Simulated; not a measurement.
# Cr6Sn2, r2SCANh: a self-consistent calculation at fixed positions

Program: an electronic-structure code (development build), plane waves with its own PAW datasets. The cell is a known structure type with other elements put in, then strained and with its atoms displaced. It was generated, and needn't be a real material.

## Input

Lengths are in Å, energies in eV and positions fractional. Keys for the starting density, mixing and convergence are left out.

```yaml
crystal:
  lattice:
    - [4.931247, -0.003101, 0.000436]
    - [-0.003101, 4.910022, -0.010182]
    - [0.000436, -0.010182, 4.91472]
  atoms:
    - { symbol: Cr, position: [0.252368, 0.003516, 0.501934] }
    - { symbol: Cr, position: [0.4998, 0.76058, 0.023316] }
    - { symbol: Cr, position: [0.751686, 0.990618, 0.495205] }
    - { symbol: Cr, position: [0.486474, 0.243529, 0.967458] }
    - { symbol: Cr, position: [0.020143, 0.515232, 0.742208] }
    - { symbol: Cr, position: [0.994033, 0.478525, 0.268436] }
    - { symbol: Sn, position: [0.993262, 0.995406, 0.991822] }
    - { symbol: Sn, position: [0.485217, 0.50466, 0.511875] }
kpoints:
  mp_grid: { grid: [2, 2, 2], shift: [0, 0, 0] }
magnetization:
  spin_polarized: false
scf:
  occupations: { method: fermi_dirac }
hamiltonian:
  pseudopotentials: { kind: paw }
  xc: r2scanh
basis:
  ecutwfc: 500
```

## Result

The hybrid ran on the mesh above. Its free energy and density were then corrected to a 4×4×4 mesh, by adding the change that an r2SCAN run showed between the two meshes.

- Free energy: -32360.9987 eV per cell, -4045.1248 eV per atom (its zero depends on the PAW datasets)
- Valence electrons: 112
- k-points at the start of the run: 8
- Spin: not polarised

Electrons near each atom are the smooth valence density's integral over a sphere (radii in Å: Cr 1.40, Sn 1.40). The spheres may overlap, only waves up to 11 Å⁻¹ are summed, and the values aren't ionic charges.

| Atom | Electrons |
|---|---|
| Cr 1 | 13.49 |
| Cr 2 | 13.46 |
| Cr 3 | 13.45 |
| Cr 4 | 13.47 |
| Cr 5 | 13.52 |
| Cr 6 | 13.44 |
| Sn 7 | 12.65 |
| Sn 8 | 12.69 |

Long-wave Fourier components of the smooth valence density, as its integral over the cell times exp(-iG·r), in electrons:

| h k l | d, Å | Re | Im |
|---|---|---|---|
| 1 0 0 | 4.931 | -0.07 | -2.66 |
| 0 0 1 | 4.915 | -2.32 | 1.94 |
| 0 1 0 | 4.910 | 1.42 | 0.61 |
| 1 -1 0 | 3.482 | -1.67 | 2.54 |
| 1 0 1 | 3.481 | -1.24 | -0.42 |
| 0 1 -1 | 3.481 | -0.65 | 0.34 |
| 1 0 -1 | 3.481 | -5.95 | 1.21 |
| 1 1 0 | 3.477 | -4.70 | 1.69 |
| 0 1 1 | 3.466 | 1.79 | -0.70 |
| 1 -1 1 | 2.845 | 4.73 | 0.18 |
| 1 1 -1 | 2.842 | 6.94 | -0.87 |
| 1 -1 -1 | 2.837 | -3.41 | -1.90 |
| 1 1 1 | 2.835 | -5.81 | 0.89 |
| 2 0 0 | 2.466 | 29.1 | 2.18 |

This state isn't known to be the ground state.
